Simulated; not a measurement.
# Mn2O2, PBE with spin-orbit coupling: a self-consistent calculation at fixed positions

Program: an electronic-structure code (development build), plane waves with its own PAW datasets. The cell is a known structure type with other elements put in, at an estimated volume. It was generated, and needn't be a real material.

## Input

Lengths are in Å, energies in eV and positions fractional. Keys for the starting density, mixing and convergence are left out.

```yaml
crystal:
  lattice:
    - [2.337942, 1.739054, 0.0]
    - [2.337942, -1.739054, 0.0]
    - [0.764674, 0.0, -5.057303]
  atoms:
    - { symbol: Mn, position: [0.5, 0.0, 0.0], spin: 4.5, spin_axis: [-0.65849, 0.27152, 0.7019] }
    - { symbol: Mn, position: [0.0, 0.5, 0.5], spin: 4.5, spin_axis: [-0.1118, -0.94323, 0.31277] }
    - { symbol: O, position: [0.4523, 0.5477, 0.75] }
    - { symbol: O, position: [0.5477, 0.4523, 0.25] }
kpoints:
  mp_grid: { grid: [6, 6, 4], shift: [0.0, 0.0, 0.5] }
magnetization:
  noncollinear: true
  spin_orbit: true
scf:
  occupations: { method: fermi_dirac }
hamiltonian:
  pseudopotentials: { kind: paw_fr }
  xc: pbe
basis:
  ecutwfc: 420
```

## Result

- Free energy: -8932.7430 eV per cell, -2233.1858 eV per atom (its zero depends on the PAW datasets)
- Energy extrapolated to zero smearing: -8932.7067 eV per cell
- Valence electrons: 42
- k-points at the start of the run: 72
- Spin: spinor wavefunctions
- Total spin moment of the cell: about (0.1, 0.0, 0.0) μB

Electrons near each atom are the smooth valence density's integral over a sphere (radii in Å: Mn 1.40, O 0.95). The spheres may overlap, only waves up to 11 Å⁻¹ are summed, and the values aren't ionic charges. The spin moments are the program's own, under a smooth weight round each atom that overlaps its neighbours', so an atom can show some of a neighbour's spin and they needn't add up to the total.

| Atom | Electrons | Spin moment (x, y, z), μB |
|---|---|---|
| Mn 1 | 15.08 | 0.12, 3.07, -0.11 |
| Mn 2 | 15.08 | -0.02, -3.07, 0.08 |
| O 3 | 5.80 | 0.01, 0.00, 0.00 |
| O 4 | 5.80 | 0.01, 0.00, 0.00 |

Long-wave Fourier components of the smooth valence density, as its integral over the cell times exp(-iG·r), in electrons:

| h k l | d, Å | Re | Im |
|---|---|---|---|
| 0 1 0 | 2.779 | -7.97 | 0.00 |
| 1 0 0 | 2.779 | -7.97 | 0.00 |
| 0 1 1 | 2.534 | 16.2 | 0.00 |
| 1 0 1 | 2.534 | -16.2 | 0.00 |
| 0 0 2 | 2.529 | 10.8 | 0.00 |
| 0 1 -1 | 2.348 | 19.6 | 0.00 |
| 1 0 -1 | 2.348 | -19.6 | 0.00 |
| 1 1 0 | 2.312 | -9.94 | 0.00 |
| 0 1 2 | 1.960 | 5.72 | 0.00 |
| 1 0 2 | 1.960 | 5.72 | 0.00 |
| 1 1 2 | 1.849 | -19.3 | 0.00 |
| 0 1 -2 | 1.792 | 4.97 | 0.00 |
| 1 0 -2 | 1.792 | 4.97 | 0.00 |
| 1 -1 0 | 1.739 | -8.84 | 0.00 |

This state isn't known to be the ground state.
